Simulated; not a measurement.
# Sb4Mn4, PBE: a self-consistent calculation at fixed positions

Program: an electronic-structure code (development build), plane waves with its own PAW datasets. The cell is a known structure type with other elements put in, then strained and with its atoms displaced. It was generated, and needn't be a real material.

## Input

Lengths are in Å, energies in eV and positions fractional. Keys for the starting density, mixing and convergence are left out.

```yaml
crystal:
  lattice:
    - [6.187941, -0.04007, -0.030729]
    - [-0.025711, 4.038593, 0.127974]
    - [-0.034186, 0.221881, 6.765146]
  atoms:
    - { symbol: Sb, position: [0.255713, 0.261423, 0.880001] }
    - { symbol: Sb, position: [0.261272, 0.781058, 0.421453] }
    - { symbol: Sb, position: [0.79912, 0.306612, 0.571585] }
    - { symbol: Sb, position: [0.706177, 0.793919, 0.077525] }
    - { symbol: Mn, position: [0.003944, 0.222925, 0.235721] }
    - { symbol: Mn, position: [0.517276, 0.738125, 0.727677] }
    - { symbol: Mn, position: [0.476026, 0.233056, 0.250173] }
    - { symbol: Mn, position: [0.018007, 0.779411, 0.756601] }
kpoints:
  mp_grid: { grid: [3, 5, 3], shift: [0.0, 0.5, 0.5] }
magnetization:
  spin_polarized: false
scf:
  occupations: { method: fermi_dirac }
  lower_state_search: "off"
hamiltonian:
  pseudopotentials: { kind: paw }
  xc: pbe
basis:
  ecutwfc: 420
```

## Result

- Free energy: -41528.7575 eV per cell, -5191.0947 eV per atom (its zero depends on the PAW datasets)
- Energy extrapolated to zero smearing: -41528.4212 eV per cell
- Valence electrons: 120
- k-points at the start of the run: 23
- Spin: not polarised

Electrons near each atom are the smooth valence density's integral over a sphere (radii in Å: Sb 1.40, Mn 1.40). The spheres may overlap, only waves up to 11 Å⁻¹ are summed, and the values aren't ionic charges.

| Atom | Electrons |
|---|---|
| Sb 1 | 13.15 |
| Sb 2 | 13.21 |
| Sb 3 | 13.10 |
| Sb 4 | 13.10 |
| Mn 5 | 14.24 |
| Mn 6 | 14.39 |
| Mn 7 | 14.40 |
| Mn 8 | 14.44 |

Long-wave Fourier components of the smooth valence density, as its integral over the cell times exp(-iG·r), in electrons:

| h k l | d, Å | Re | Im |
|---|---|---|---|
| 0 0 1 | 6.755 | -2.36 | 2.26 |
| 1 0 0 | 6.187 | -0.83 | -3.52 |
| 1 0 -1 | 4.584 | -2.86 | -1.77 |
| 1 0 1 | 4.541 | -1.41 | 4.50 |
| 0 1 0 | 4.032 | 5.19 | 0.14 |
| 0 1 1 | 3.564 | -21.2 | -7.29 |
| 1 -1 0 | 3.397 | 4.13 | 3.40 |
| 0 0 2 | 3.377 | -26.4 | -1.93 |
| 0 1 -1 | 3.368 | 28.0 | 4.93 |
| 1 1 0 | 3.359 | -0.64 | -8.19 |
| 1 -1 -1 | 3.110 | 27.9 | 1.77 |
| 2 0 0 | 3.094 | 8.16 | 0.41 |
| 1 1 1 | 3.068 | -27.3 | 9.80 |
| 1 0 -2 | 2.976 | -30.3 | 5.59 |

This state isn't known to be the ground state.
